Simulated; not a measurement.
# PdLi2Sb, PBE +U with spin-orbit coupling: a self-consistent calculation at fixed positions

Program: an electronic-structure code (development build), plane waves with its own PAW datasets. The cell is a known structure type with other elements put in, then strained and with its atoms displaced. It was generated, and needn't be a real material.

## Input

Lengths are in Å, energies in eV and positions fractional. Keys for the starting density, mixing and convergence are left out.

```yaml
crystal:
  lattice:
    - [0.001173, 3.143159, 3.169961]
    - [3.149144, 0.016543, 3.154591]
    - [3.184105, 3.162749, -0.018417]
  atoms:
    - { symbol: Pd, position: [0.729929, 0.769267, 0.761139], spin: 1, spin_axis: [0.70948, 0.70472, -0.0041] }
    - { symbol: Li, position: [0.500135, 0.500464, 0.51123] }
    - { symbol: Sb, position: [0.970173, 0.98398, 0.998334] }
    - { symbol: Li, position: [0.27118, 0.249287, 0.256938] }
kpoints:
  mp_grid: { grid: [5, 5, 5], shift: [0.0, 0.5, 0.0] }
magnetization:
  noncollinear: true
  spin_orbit: true
scf:
  occupations: { method: fermi_dirac }
hamiltonian:
  pseudopotentials: { kind: paw_fr }
  xc: pbe
  hubbard:
    projectors: all-electron-ortho-atomic
    sites: [{ species: Pd, l: d, u_eff: 1.8 }]
basis:
  ecutwfc: 420
```

## Result

- Free energy: -13873.2086 eV per cell, -3468.3021 eV per atom (its zero depends on the PAW datasets)
- Energy extrapolated to zero smearing: -13873.1910 eV per cell
- Valence electrons: 39
- k-points at the start of the run: 125
- Spin: spinor wavefunctions, with every site's spin moment under 0.01 μB

Electrons near each atom are the smooth valence density's integral over a sphere (radii in Å: Pd 1.40, Li 1.40, Sb 1.40). The spheres may overlap, only waves up to 11 Å⁻¹ are summed, and the values aren't ionic charges.

| Atom | Electrons |
|---|---|
| Pd 1 | 17.43 |
| Li 2 | 2.83 |
| Sb 3 | 13.27 |
| Li 4 | 2.90 |

Eigenvalues of the Hubbard occupation matrices (spin and orbital together):

- Pd 1 4d: 0.94 0.94 0.94 0.94 0.95 0.95 0.97 0.97 0.98 0.98

Long-wave Fourier components of the smooth valence density, as the integral over the cell of the density times exp(-iG·r), in electrons:

| h k l | d, Å | Re | Im |
|---|---|---|---|
| 0 0 1 | 3.678 | 9.09 | 11.6 |
| 1 1 1 | 3.649 | 7.22 | -8.12 |
| 1 0 0 | 3.647 | 6.03 | 13.1 |
| 0 1 0 | 3.624 | 9.73 | 12.2 |
| 1 1 0 | 3.171 | -3.27 | 2.84 |
| 0 1 1 | 3.166 | -2.74 | 3.29 |
| 1 0 1 | 3.144 | -3.02 | 1.34 |
| 1 0 -1 | 2.252 | 18.2 | 2.84 |
| 1 1 2 | 2.244 | 18.0 | 0.28 |
| 0 1 -1 | 2.234 | 18.3 | 0.34 |
| 2 1 1 | 2.232 | 17.5 | 3.01 |
| 1 2 1 | 2.229 | 17.6 | 0.59 |
| 1 -1 0 | 2.218 | 17.9 | 2.44 |
| 0 1 2 | 1.920 | 2.38 | -4.35 |

This state isn't known to be the ground state.
